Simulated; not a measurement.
# K2Sm2S4, a composed functional: a self-consistent calculation at fixed positions

Program: an electronic-structure code (development build), plane waves with its own PAW datasets. The cell is strained, with displaced atoms. It was generated, and needn't be a real material.

## Input

Lengths are in Å, energies in eV and positions fractional. Keys for the starting density, mixing and convergence are left out.

```yaml
crystal:
  lattice:
    - [6.381373, 3.660682, 0.002571]
    - [-2.100585, 3.614715, 0.01476]
    - [-0.024069, -2.393505, 7.403109]
  atoms:
    - { symbol: K, position: [0.000536, 0.002901, 0.00655] }
    - { symbol: K, position: [0.521645, 0.492249, 0.971131] }
    - { symbol: Sm, position: [0.265456, 0.770762, 0.499521] }
    - { symbol: Sm, position: [0.76474, 0.221633, 0.498063] }
    - { symbol: S, position: [0.11096, 0.353141, 0.69091] }
    - { symbol: S, position: [0.61691, 0.853358, 0.701037] }
    - { symbol: S, position: [0.399232, 0.166105, 0.295286] }
    - { symbol: S, position: [0.874868, 0.63878, 0.285699] }
kpoints:
  mp_grid: { grid: [3, 5, 3], shift: [0.0, 0.5, 0.0] }
magnetization:
  spin_polarized: false
scf:
  occupations: { method: fermi_dirac }
  lower_state_search: standard
hamiltonian:
  pseudopotentials: { kind: paw }
  xc: { exchange: r2scan, correlation: pbesol }
basis:
  ecutwfc: 500
```

## Result

- Free energy: -23271.0337 eV per cell, -2908.8792 eV per atom (its zero depends on the PAW datasets)
- Energy extrapolated to zero smearing: -23270.8149 eV per cell
- Valence electrons: 74
- k-points at the start of the run: 23
- Spin: not polarised

Electrons near each atom are the smooth valence density's integral over a sphere (radii in Å: K 1.40, Sm 1.40, S 1.32). The spheres may overlap, only waves up to 11 Å⁻¹ are summed, and the values aren't ionic charges.

| Atom | Electrons |
|---|---|
| K 1 | 7.83 |
| K 2 | 7.85 |
| Sm 3 | 13.53 |
| Sm 4 | 13.55 |
| S 5 | 5.39 |
| S 6 | 5.40 |
| S 7 | 5.35 |
| S 8 | 5.37 |

Long-wave Fourier components of the smooth valence density, as its integral over the cell times exp(-iG·r), in electrons:

| h k l | d, Å | Re | Im |
|---|---|---|---|
| 0 0 1 | 7.411 | -18.7 | 0.58 |
| 1 0 0 | 7.259 | -0.41 | 1.84 |
| 1 0 -1 | 5.666 | -0.04 | 2.30 |
| 1 0 1 | 4.810 | 0.61 | -0.03 |
| 0 1 0 | 4.031 | 2.80 | -0.74 |
| 0 1 -1 | 4.016 | -2.65 | 0.76 |
| 0 0 2 | 3.705 | 19.9 | 0.90 |
| 2 0 0 | 3.629 | -6.15 | 2.09 |
| 1 -1 0 | 3.599 | -6.88 | 1.40 |
| 1 1 -1 | 3.575 | -7.19 | 0.12 |
| 1 0 -2 | 3.542 | 1.23 | 3.19 |
| 2 0 -1 | 3.491 | 16.6 | -5.52 |
| 1 -1 1 | 3.456 | 17.4 | -3.08 |
| 1 1 0 | 3.454 | 17.4 | -1.73 |

This state isn't known to be the ground state.
